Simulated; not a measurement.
# LaGe3, r2SCAN: a self-consistent calculation at fixed positions

Program: an electronic-structure code (development build), plane waves with its own PAW datasets. The cell is a known structure type with other elements put in, at an estimated volume. It was generated, and needn't be a real material.

## Input

Lengths are in Å, energies in eV and positions fractional. Keys for the starting density, mixing and convergence are left out.

```yaml
crystal:
  lattice:
    - [4.297517, 0.0, 0.0]
    - [0.0, 4.297517, 0.0]
    - [0.0, 0.0, 4.297517]
  atoms:
    - { symbol: La, position: [0.0, 0.0, 0.0] }
    - { symbol: Ge, position: [0.0, 0.5, 0.5] }
    - { symbol: Ge, position: [0.5, 0.0, 0.5] }
    - { symbol: Ge, position: [0.5, 0.5, 0.0] }
kpoints:
  mp_grid: { grid: [4, 4, 4], shift: [0.0, 0.0, 0.0] }
magnetization:
  spin_polarized: false
scf:
  occupations: { method: fermi_dirac }
  lower_state_search: "off"
hamiltonian:
  pseudopotentials: { kind: paw }
  xc: r2scan
basis:
  ecutwfc: 500
```

## Result

- Free energy: -19174.6617 eV per cell, -4793.6654 eV per atom (its zero depends on the PAW datasets)
- Energy extrapolated to zero smearing: -19174.6195 eV per cell
- Valence electrons: 53
- k-points at the start of the run: 10
- Spin: not polarised

Electrons near each atom are the smooth valence density's integral over a sphere (radii in Å: La 1.40, Ge 1.40). The spheres may overlap, only waves up to 11 Å⁻¹ are summed, and the values aren't ionic charges.

| Atom | Electrons |
|---|---|
| La 1 | 8.46 |
| Ge 2 | 12.92 |
| Ge 3 | 12.92 |
| Ge 4 | 12.92 |

Long-wave Fourier components of the smooth valence density, as the integral over the cell of the density times exp(-iG·r), in electrons:

| h k l | d, Å | Re | Im |
|---|---|---|---|
| 0 0 1 | 4.298 | -4.91 | 0.00 |
| 0 1 0 | 4.298 | -4.91 | 0.00 |
| 1 0 0 | 4.298 | -4.91 | 0.00 |
| 0 1 1 | 3.039 | -5.70 | 0.00 |
| 0 1 -1 | 3.039 | -5.70 | 0.00 |
| 1 0 1 | 3.039 | -5.70 | 0.00 |
| 1 0 -1 | 3.039 | -5.70 | 0.00 |
| 1 1 0 | 3.039 | -5.70 | 0.00 |
| 1 -1 0 | 3.039 | -5.70 | 0.00 |
| 1 1 1 | 2.481 | 28.3 | 0.00 |
| 1 1 -1 | 2.481 | 28.3 | 0.00 |
| 1 -1 1 | 2.481 | 28.3 | 0.00 |
| 1 -1 -1 | 2.481 | 28.3 | 0.00 |
| 0 0 2 | 2.149 | 24.8 | 0.00 |

This state isn't known to be the ground state.
